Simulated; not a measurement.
# Ge2Hf2O8, PBE: a self-consistent calculation at fixed positions

Program: an electronic-structure code (development build), plane waves with its own PAW datasets. The cell is a slab in vacuum. It was generated, and needn't be a real material.

## Input

Lengths are in Å, energies in eV and positions fractional. Keys for the starting density, mixing and convergence are left out.

```yaml
crystal:
  lattice:
    - [4.908903, 0.0, 0.0]
    - [0.049146, -4.882434, 0.0]
    - [0.0, 0.0, 21.27667952]
  atoms:
    - { symbol: Ge, position: [0.292807, 0.293626, 0.51662187] }
    - { symbol: Ge, position: [0.286639, 0.792708, 0.39949843] }
    - { symbol: Hf, position: [0.785489, 0.792458, 0.51619047] }
    - { symbol: Hf, position: [0.779955, 0.296419, 0.40118704] }
    - { symbol: O, position: [0.564826, 0.457408, 0.47865434] }
    - { symbol: O, position: [0.616292, 0.553487, 0.60044534] }
    - { symbol: O, position: [0.015294, 0.116529, 0.47685171] }
    - { symbol: O, position: [0.951382, 0.018176, 0.60050157] }
    - { symbol: O, position: [0.027374, 0.614197, 0.43541991] }
    - { symbol: O, position: [0.465144, 0.010703, 0.56124832] }
    - { symbol: O, position: [0.553518, 0.960104, 0.44084626] }
    - { symbol: O, position: [0.101257, 0.565074, 0.55810298] }
kpoints:
  mp_grid: { grid: [4, 4, 1], shift: [0.5, 0.0, 0.0] }
magnetization:
  spin_polarized: false
scf:
  occupations: { method: fermi_dirac }
  lower_state_search: "off"
hamiltonian:
  pseudopotentials: { kind: paw }
  xc: pbe
efield:
  axis: 3
  dipole_correction: true
  amplitude: -0.163
basis:
  ecutwfc: 420
```

## Result

- Free energy: -44565.3802 eV per cell, -3713.7817 eV per atom (its zero depends on the PAW datasets)
- Energy extrapolated to zero smearing: -44565.2019 eV per cell
- Valence electrons: 128
- k-points at the start of the run: 8
- Spin: not polarised

Electrons near each atom are the smooth valence density's integral over a sphere (radii in Å: Ge 1.40, Hf 1.40, O 0.95). The spheres may overlap, only waves up to 11 Å⁻¹ are summed, and the values aren't ionic charges.

| Atom | Electrons |
|---|---|
| Ge 1 | 14.25 |
| Ge 2 | 13.78 |
| Hf 3 | 24.29 |
| Hf 4 | 23.90 |
| O 5 | 5.84 |
| O 6 | 5.22 |
| O 7 | 5.79 |
| O 8 | 5.22 |
| O 9 | 5.85 |
| O 10 | 5.55 |
| O 11 | 5.83 |
| O 12 | 5.59 |

Long-wave Fourier components of the smooth valence density, as its integral over the cell times exp(-iG·r), in electrons:

| h k l | d, Å | Re | Im |
|---|---|---|---|
| 0 0 1 | 21.277 | -115 | -13.6 |
| 0 0 2 | 10.638 | 81.3 | 20.6 |
| 0 0 3 | 7.092 | -39.9 | -17.8 |
| 0 0 4 | 5.319 | 5.24 | 6.58 |
| 1 0 0 | 4.909 | 3.86 | 22.8 |
| 0 1 0 | 4.882 | 0.18 | 3.27 |
| 1 0 1 | 4.783 | 0.01 | -20.9 |
| 1 0 -1 | 4.783 | -6.82 | -19.6 |
| 0 1 1 | 4.759 | -6.79 | -1.94 |
| 0 1 -1 | 4.759 | 5.68 | -6.32 |
| 1 0 2 | 4.457 | -3.62 | 14.7 |
| 1 0 -2 | 4.457 | 8.09 | 12.3 |
| 0 1 2 | 4.437 | 11.9 | 2.67 |
| 0 1 -2 | 4.437 | -8.87 | 9.81 |

This state isn't known to be the ground state.
